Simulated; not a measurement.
# F8Re2Bi2, r2SCAN: a self-consistent calculation at fixed positions

Program: an electronic-structure code (development build), plane waves with its own PAW datasets. The cell is a known structure type with other elements put in, at an estimated volume. It was generated, and needn't be a real material.

## Input

Lengths are in Å, energies in eV and positions fractional. Keys for the starting density, mixing and convergence are left out.

```yaml
crystal:
  lattice:
    - [4.01813892, 0.0, 0.0]
    - [2.00906996, -7.80496527, 0.0]
    - [0.0, 0.0, -5.7922328]
  atoms:
    - { symbol: F, position: [0.188, 0.624, 0.515] }
    - { symbol: F, position: [0.812, 0.376, 0.015] }
    - { symbol: F, position: [0.812, 0.376, 0.485] }
    - { symbol: F, position: [0.188, 0.624, 0.985] }
    - { symbol: Re, position: [0.0839, 0.8322, 0.75] }
    - { symbol: Re, position: [0.9161, 0.1678, 0.25] }
    - { symbol: Bi, position: [0.312, 0.376, 0.75] }
    - { symbol: Bi, position: [0.688, 0.624, 0.25] }
    - { symbol: F, position: [0.591, 0.818, 0.75] }
    - { symbol: F, position: [0.409, 0.182, 0.25] }
    - { symbol: F, position: [0.0, 0.0, 0.0] }
    - { symbol: F, position: [0.0, 0.0, 0.5] }
kpoints:
  mp_grid: { grid: [5, 3, 3], shift: [0.5, 0.5, 0.0] }
magnetization:
  spin_polarized: false
scf:
  occupations: { method: fermi_dirac }
  lower_state_search: "off"
hamiltonian:
  pseudopotentials: { kind: paw }
  xc: r2scan
basis:
  ecutwfc: 500
```

## Result

- Free energy: -53051.5994 eV per cell, -4420.9666 eV per atom (its zero depends on the PAW datasets)
- Energy extrapolated to zero smearing: -53051.4168 eV per cell
- Valence electrons: 116
- k-points at the start of the run: 16
- Spin: not polarised

Electrons near each atom are the smooth valence density's integral over a sphere (radii in Å: F 0.96, Re 1.40, Bi 1.40). The spheres may overlap, only waves up to 11 Å⁻¹ are summed, and the values aren't ionic charges.

| Atom | Electrons |
|---|---|
| F 1 | 6.75 |
| F 2 | 6.75 |
| F 3 | 6.75 |
| F 4 | 6.75 |
| Re 5 | 13.95 |
| Re 6 | 13.95 |
| Bi 7 | 12.62 |
| Bi 8 | 12.62 |
| F 9 | 6.80 |
| F 10 | 6.80 |
| F 11 | 6.83 |
| F 12 | 6.83 |

Long-wave Fourier components of the smooth valence density, as its integral over the cell times exp(-iG·r), in electrons:

| h k l | d, Å | Re | Im |
|---|---|---|---|
| 0 1 0 | 7.805 | -5.66 | 0.00 |
| 0 1 1 | 4.651 | -17.3 | 0.00 |
| 0 1 -1 | 4.651 | 17.3 | 0.00 |
| 0 2 0 | 3.902 | -5.80 | 0.00 |
| 1 0 0 | 3.891 | 21.1 | 0.00 |
| 1 1 0 | 3.891 | 21.1 | 0.00 |
| 0 2 1 | 3.236 | -38.3 | 0.00 |
| 0 2 -1 | 3.236 | 38.3 | 0.00 |
| 1 0 1 | 3.230 | 20.3 | 0.00 |
| 1 0 -1 | 3.230 | -20.3 | 0.00 |
| 1 1 1 | 3.230 | -20.3 | 0.00 |
| 1 1 -1 | 3.230 | 20.3 | 0.00 |
| 1 -1 0 | 3.180 | 7.27 | 0.00 |
| 1 2 0 | 3.180 | 7.27 | 0.00 |

This state isn't known to be the ground state.
